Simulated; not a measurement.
# Ge2Rh2Te, r2SCAN: a self-consistent calculation at fixed positions

Program: an electronic-structure code (development build), plane waves with its own PAW datasets. The cell is a known structure type with other elements put in, at an estimated volume. It was generated, and needn't be a real material.

## Input

Lengths are in Å, energies in eV and positions fractional. Keys for the starting density, mixing and convergence are left out.

```yaml
crystal:
  lattice:
    - [0.0, 4.336108, 0.0]
    - [4.336108, 0.0, 0.0]
    - [2.168054, 2.168054, -5.092287]
  atoms:
    - { symbol: Ge, position: [0.3664, 0.3664, 0.2672] }
    - { symbol: Ge, position: [0.6336, 0.6336, 0.7328] }
    - { symbol: Rh, position: [0.75, 0.25, 0.5] }
    - { symbol: Rh, position: [0.25, 0.75, 0.5] }
    - { symbol: Te, position: [0.0, 0.0, 0.0] }
kpoints:
  mp_grid: { grid: [5, 5, 4], shift: [0.5, 0.5, 0.0] }
magnetization:
  spin_polarized: false
scf:
  occupations: { method: methfessel_paxton, width: 0.0375 }
  lower_state_search: "off"
hamiltonian:
  pseudopotentials: { kind: paw }
  xc: r2scan
basis:
  ecutwfc: 500
```

## Result

- Free energy: -28431.7427 eV per cell, -5686.3485 eV per atom (its zero depends on the PAW datasets)
- Energy extrapolated to zero smearing: -28431.7424 eV per cell
- Valence electrons: 78
- k-points at the start of the run: 33
- Spin: not polarised

Electrons near each atom are the smooth valence density's integral over a sphere (radii in Å: Ge 1.40, Rh 1.40, Te 1.40). The spheres may overlap, only waves up to 11 Å⁻¹ are summed, and the values aren't ionic charges.

| Atom | Electrons |
|---|---|
| Ge 1 | 13.10 |
| Ge 2 | 13.10 |
| Rh 3 | 16.34 |
| Rh 4 | 16.34 |
| Te 5 | 13.92 |

Long-wave Fourier components of the smooth valence density, as its integral over the cell times exp(-iG·r), in electrons:

| h k l | d, Å | Re | Im |
|---|---|---|---|
| 0 0 1 | 5.092 | -18.3 | 0.00 |
| 0 1 0 | 3.990 | -3.33 | 0.00 |
| 0 1 1 | 3.990 | -3.32 | 0.00 |
| 1 0 0 | 3.990 | -3.33 | 0.00 |
| 1 0 1 | 3.990 | -3.32 | 0.00 |
| 1 1 1 | 3.066 | 7.10 | 0.00 |
| 1 -1 0 | 3.066 | 7.09 | 0.00 |
| 0 1 2 | 2.673 | 23.0 | 0.00 |
| 0 1 -1 | 2.673 | 23.0 | 0.00 |
| 1 0 2 | 2.673 | 23.0 | 0.00 |
| 1 0 -1 | 2.673 | 23.0 | 0.00 |
| 1 1 0 | 2.627 | 25.3 | 0.00 |
| 1 1 2 | 2.627 | 25.3 | 0.00 |
| 1 -1 1 | 2.627 | 25.3 | 0.00 |

This state isn't known to be the ground state.
